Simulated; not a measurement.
# Bi2O2I2, PBE: a self-consistent calculation at fixed positions

Program: an electronic-structure code (development build), plane waves with its own PAW datasets. The cell is strained, with displaced atoms. It was generated, and needn't be a real material.

## Input

Lengths are in Å, energies in eV and positions fractional. Keys for the starting density, mixing and convergence are left out.

```yaml
crystal:
  lattice:
    - [4.056486, -0.059314, -0.075493]
    - [-0.059314, 4.026198, -0.110363]
    - [-0.172071, -0.25155, 8.855324]
  atoms:
    - { symbol: Bi, position: [0.003048, 0.498136, 0.135445] }
    - { symbol: Bi, position: [0.502285, 0.004097, 0.866548] }
    - { symbol: O, position: [0.990125, 0.006914, 0.989424] }
    - { symbol: O, position: [0.500923, 0.493727, 0.997187] }
    - { symbol: I, position: [0.986263, 0.488354, 0.667352] }
    - { symbol: I, position: [0.511012, 0.998298, 0.336335] }
kpoints:
  mp_grid: { grid: [5, 5, 2], shift: [0.0, 0.5, 0.0] }
magnetization:
  spin_polarized: false
scf:
  occupations: { method: cold, width: 0.0686 }
  lower_state_search: "off"
hamiltonian:
  pseudopotentials: { kind: paw }
  xc: pbe
basis:
  ecutwfc: 420
```

## Result

- Free energy: -40954.2643 eV per cell, -6825.7107 eV per atom (its zero depends on the PAW datasets)
- Energy extrapolated to zero smearing: -40954.2643 eV per cell
- Valence electrons: 76
- k-points at the start of the run: 26
- Spin: not polarised

Electrons near each atom are the smooth valence density's integral over a sphere (radii in Å: Bi 1.40, O 0.95, I 1.40). The spheres may overlap, only waves up to 11 Å⁻¹ are summed, and the values aren't ionic charges.

| Atom | Electrons |
|---|---|
| Bi 1 | 12.58 |
| Bi 2 | 12.67 |
| O 3 | 5.64 |
| O 4 | 5.64 |
| I 5 | 15.12 |
| I 6 | 15.10 |

Long-wave Fourier components of the smooth valence density, as its integral over the cell times exp(-iG·r), in electrons:

| h k l | d, Å | Re | Im |
|---|---|---|---|
| 0 0 1 | 8.840 | 13.6 | 0.59 |
| 0 0 2 | 4.420 | -4.84 | 1.20 |
| 1 0 0 | 4.053 | -0.02 | 2.23 |
| 0 1 0 | 4.020 | 0.02 | -1.55 |
| 1 0 -1 | 3.740 | 0.56 | -7.23 |
| 0 1 -1 | 3.740 | -1.15 | 5.86 |
| 1 0 1 | 3.631 | -0.31 | 5.90 |
| 0 1 1 | 3.584 | 0.80 | -6.30 |
| 0 1 -2 | 3.062 | 1.15 | -34.3 |
| 1 0 -2 | 3.047 | -0.48 | 32.7 |
| 0 0 3 | 2.947 | 15.9 | 0.67 |
| 1 0 2 | 2.930 | -0.75 | -32.4 |
| 1 -1 0 | 2.899 | -25.9 | 1.06 |
| 0 1 2 | 2.893 | -0.06 | 32.4 |

This state isn't known to be the ground state.
